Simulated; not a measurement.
# Al2BaPt, PBE: a self-consistent calculation at fixed positions

Program: an electronic-structure code (development build), plane waves with its own PAW datasets. The cell is a known structure type with other elements put in, then strained and with its atoms displaced. It was generated, and needn't be a real material.

## Input

Lengths are in Å, energies in eV and positions fractional. Keys for the starting density, mixing and convergence are left out.

```yaml
crystal:
  lattice:
    - [-0.058979, 3.242008, 3.259978]
    - [3.372257, -0.13572, 3.336719]
    - [3.386336, 3.332828, -0.149799]
  atoms:
    - { symbol: Al, position: [0.327522, 0.207877, 0.209945] }
    - { symbol: Al, position: [0.724675, 0.731004, 0.784972] }
    - { symbol: Ba, position: [0.032424, 0.996413, 0.973418] }
    - { symbol: Pt, position: [0.506377, 0.524655, 0.508064] }
kpoints:
  mp_grid: { grid: [5, 5, 5], shift: [0.5, 0.0, 0.0] }
magnetization:
  spin_polarized: false
scf:
  occupations: { method: fermi_dirac }
  lower_state_search: "off"
hamiltonian:
  pseudopotentials: { kind: paw }
  xc: pbe
basis:
  ecutwfc: 420
```

## Result

- Free energy: -19547.4092 eV per cell, -4886.8523 eV per atom (its zero depends on the PAW datasets)
- Energy extrapolated to zero smearing: -19547.3942 eV per cell
- Valence electrons: 34
- k-points at the start of the run: 63
- Spin: not polarised

Electrons near each atom are the smooth valence density's integral over a sphere (radii in Å: Al 1.40, Ba 1.40, Pt 1.40). The spheres may overlap, only waves up to 11 Å⁻¹ are summed, and the values aren't ionic charges.

| Atom | Electrons |
|---|---|
| Al 1 | 2.12 |
| Al 2 | 2.15 |
| Ba 3 | 7.74 |
| Pt 4 | 16.92 |

Long-wave Fourier components of the smooth valence density, as its integral over the cell times exp(-iG·r), in electrons:

| h k l | d, Å | Re | Im |
|---|---|---|---|
| 0 0 1 | 3.999 | -7.68 | 1.58 |
| 0 1 0 | 3.977 | -7.83 | 2.24 |
| 1 0 0 | 3.856 | -8.91 | -0.39 |
| 1 1 1 | 3.767 | -7.68 | 3.12 |
| 0 1 1 | 3.408 | 14.6 | -1.98 |
| 1 1 0 | 3.367 | 14.4 | -3.12 |
| 1 0 1 | 3.349 | 14.5 | -1.03 |
| 0 1 -1 | 2.459 | 10.9 | -1.17 |
| 1 0 -1 | 2.422 | 10.4 | -0.63 |
| 1 -1 0 | 2.406 | 10.3 | 0.51 |
| 1 1 2 | 2.372 | 9.78 | -2.14 |
| 1 2 1 | 2.369 | 9.45 | -3.20 |
| 2 1 1 | 2.298 | 9.15 | -2.59 |
| 1 1 -1 | 2.080 | -5.47 | 0.60 |

This state isn't known to be the ground state.
